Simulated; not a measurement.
# Rb2Cl6Cu2, a composed functional: a self-consistent calculation at fixed positions

Program: an electronic-structure code (development build), plane waves with its own PAW datasets. The cell is a known structure type with other elements put in, then strained and with its atoms displaced. It was generated, and needn't be a real material.

## Input

Lengths are in Å, energies in eV and positions fractional. Keys for the starting density, mixing and convergence are left out.

```yaml
crystal:
  lattice:
    - [7.242345, 0.068003, 0.087183]
    - [-3.56228, 6.196733, -0.172273]
    - [0.074033, -0.126178, 6.084925]
  atoms:
    - { symbol: Rb, position: [0.37854, 0.68512, 0.760167] }
    - { symbol: Rb, position: [0.661395, 0.324617, 0.235135] }
    - { symbol: Cl, position: [0.144839, 0.859965, 0.239612] }
    - { symbol: Cl, position: [0.345242, 0.199229, 0.771855] }
    - { symbol: Cl, position: [0.144066, 0.301094, 0.211269] }
    - { symbol: Cl, position: [0.86132, 0.187675, 0.784755] }
    - { symbol: Cl, position: [0.651124, 0.830661, 0.206352] }
    - { symbol: Cl, position: [0.862922, 0.684029, 0.697773] }
    - { symbol: Cu, position: [0.004808, 0.983966, 0.996984] }
    - { symbol: Cu, position: [0.988507, 0.984397, 0.506303] }
kpoints:
  mp_grid: { grid: [2, 2, 2], shift: [0, 0, 0] }
magnetization:
  spin_polarized: false
scf:
  occupations: { method: fermi_dirac }
hamiltonian:
  pseudopotentials: { kind: paw }
  xc:
    exchange: pbe
    correlation: pbe
    exx: { coeff: 0.279, omega: 0.282 }
basis:
  ecutwfc: 420
```

## Result

The hybrid ran on the mesh above. Its free energy and density were then corrected to a 3×3×3 mesh, by adding the change that a PBE run showed between the two meshes.

- Free energy: -26279.3510 eV per cell, -2627.9351 eV per atom (its zero depends on the PAW datasets)
- Valence electrons: 98
- k-points at the start of the run: 8
- Spin: not polarised

Electrons near each atom are the smooth valence density's integral over a sphere (radii in Å: Rb 1.40, Cl 1.28, Cu 1.40). The spheres may overlap, only waves up to 11 Å⁻¹ are summed, and the values aren't ionic charges.

| Atom | Electrons |
|---|---|
| Rb 1 | 7.44 |
| Rb 2 | 7.43 |
| Cl 3 | 6.24 |
| Cl 4 | 6.20 |
| Cl 5 | 6.17 |
| Cl 6 | 6.15 |
| Cl 7 | 6.22 |
| Cl 8 | 6.22 |
| Cu 9 | 18.37 |
| Cu 10 | 18.25 |

Long-wave Fourier components of the smooth valence density, as the integral over the cell of the density times exp(-iG·r), in electrons:

| h k l | d, Å | Re | Im |
|---|---|---|---|
| 1 0 0 | 6.313 | 34.3 | 1.50 |
| 0 1 0 | 6.226 | 35.6 | 2.02 |
| 1 -1 0 | 6.206 | 36.9 | -2.38 |
| 0 0 1 | 6.080 | 4.80 | 0.96 |
| 0 1 -1 | 4.443 | 3.60 | -1.78 |
| 1 -1 1 | 4.437 | -3.07 | 3.19 |
| 1 0 1 | 4.380 | 0.85 | -2.58 |
| 1 0 -1 | 4.378 | -3.24 | -2.53 |
| 0 1 1 | 4.262 | -0.78 | -4.15 |
| 1 -1 -1 | 4.255 | 2.67 | 0.93 |
| 1 1 0 | 3.632 | 32.1 | 1.28 |
| 2 -1 0 | 3.620 | 32.0 | -6.72 |
| 1 -2 0 | 3.571 | 32.3 | -5.84 |
| 2 0 0 | 3.156 | 22.1 | 1.75 |

This state isn't known to be the ground state.
